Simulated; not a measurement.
# RbH4B, a composed functional: a self-consistent calculation at fixed positions

Program: an electronic-structure code (development build), plane waves with its own PAW datasets. The cell is a crystal's, with a point defect. It was generated, and needn't be a real material.

## Input

Lengths are in Å, energies in eV and positions fractional. Keys for the starting density, mixing and convergence are left out.

```yaml
crystal:
  lattice:
    - [2.720198, 2.650522, -0.098417]
    - [2.722316, -2.652736, 0.013342]
    - [0.061966, 0.085105, -3.976034]
  atoms:
    - { symbol: Rb, position: [0.022966, 0.006163, 0.984963] }
    - { symbol: H, position: [0.477655, 0.513643, 0.514556] }
    - { symbol: H, position: [0.487741, 0.279716, 0.685339] }
    - { symbol: H, position: [0.508422, 0.757279, 0.676613] }
    - { symbol: H, position: [0.255738, 0.508139, 0.341931] }
    - { symbol: B, position: [0.731753, 0.497186, 0.333368] }
kpoints:
  mp_grid: { grid: [3, 3, 3], shift: [0, 0, 0] }
magnetization:
  spin_polarized: false
scf:
  occupations: { method: fermi_dirac }
hamiltonian:
  pseudopotentials: { kind: paw }
  xc: { preset: r2scan0, exx: 0.311 }
basis:
  ecutwfc: 500
```

## Result

The hybrid ran on the mesh above. Its free energy and density were then corrected to a 5×5×5 mesh, by adding the change that an r2SCAN run showed between the two meshes.

- Free energy: -3490.2951 eV per cell, -581.7158 eV per atom (its zero depends on the PAW datasets)
- Valence electrons: 16
- k-points at the start of the run: 14
- Spin: not polarised

Electrons near each atom are the smooth valence density's integral over a sphere (radii in Å: Rb 1.40, H 0.66, B 1.15). The spheres may overlap, only waves up to 11 Å⁻¹ are summed, and the values aren't ionic charges.

| Atom | Electrons |
|---|---|
| Rb 1 | 7.62 |
| H 2 | 0.85 |
| H 3 | 0.63 |
| H 4 | 0.63 |
| H 5 | 0.59 |
| B 6 | 2.64 |

Long-wave Fourier components of the smooth valence density, as its integral over the cell times exp(-iG·r), in electrons:

| h k l | d, Å | Re | Im |
|---|---|---|---|
| 0 0 1 | 3.972 | 2.74 | -0.27 |
| 0 1 0 | 3.800 | 1.93 | -0.13 |
| 1 0 0 | 3.793 | 2.76 | 0.21 |
| 1 0 1 | 2.817 | 5.47 | -1.47 |
| 0 1 -1 | 2.758 | 5.07 | -2.01 |
| 0 1 1 | 2.734 | 5.06 | 1.53 |
| 1 1 0 | 2.720 | 4.31 | -1.13 |
| 1 0 -1 | 2.674 | 4.23 | 0.06 |
| 1 -1 0 | 2.650 | 4.22 | -0.68 |
| 1 1 1 | 2.278 | 1.93 | -0.23 |
| 1 -1 1 | 2.249 | 1.89 | 0.01 |
| 1 1 -1 | 2.212 | 2.07 | -0.61 |
| 1 -1 -1 | 2.162 | 1.93 | -0.73 |
| 0 0 2 | 1.986 | 1.23 | 0.28 |

This state isn't known to be the ground state.
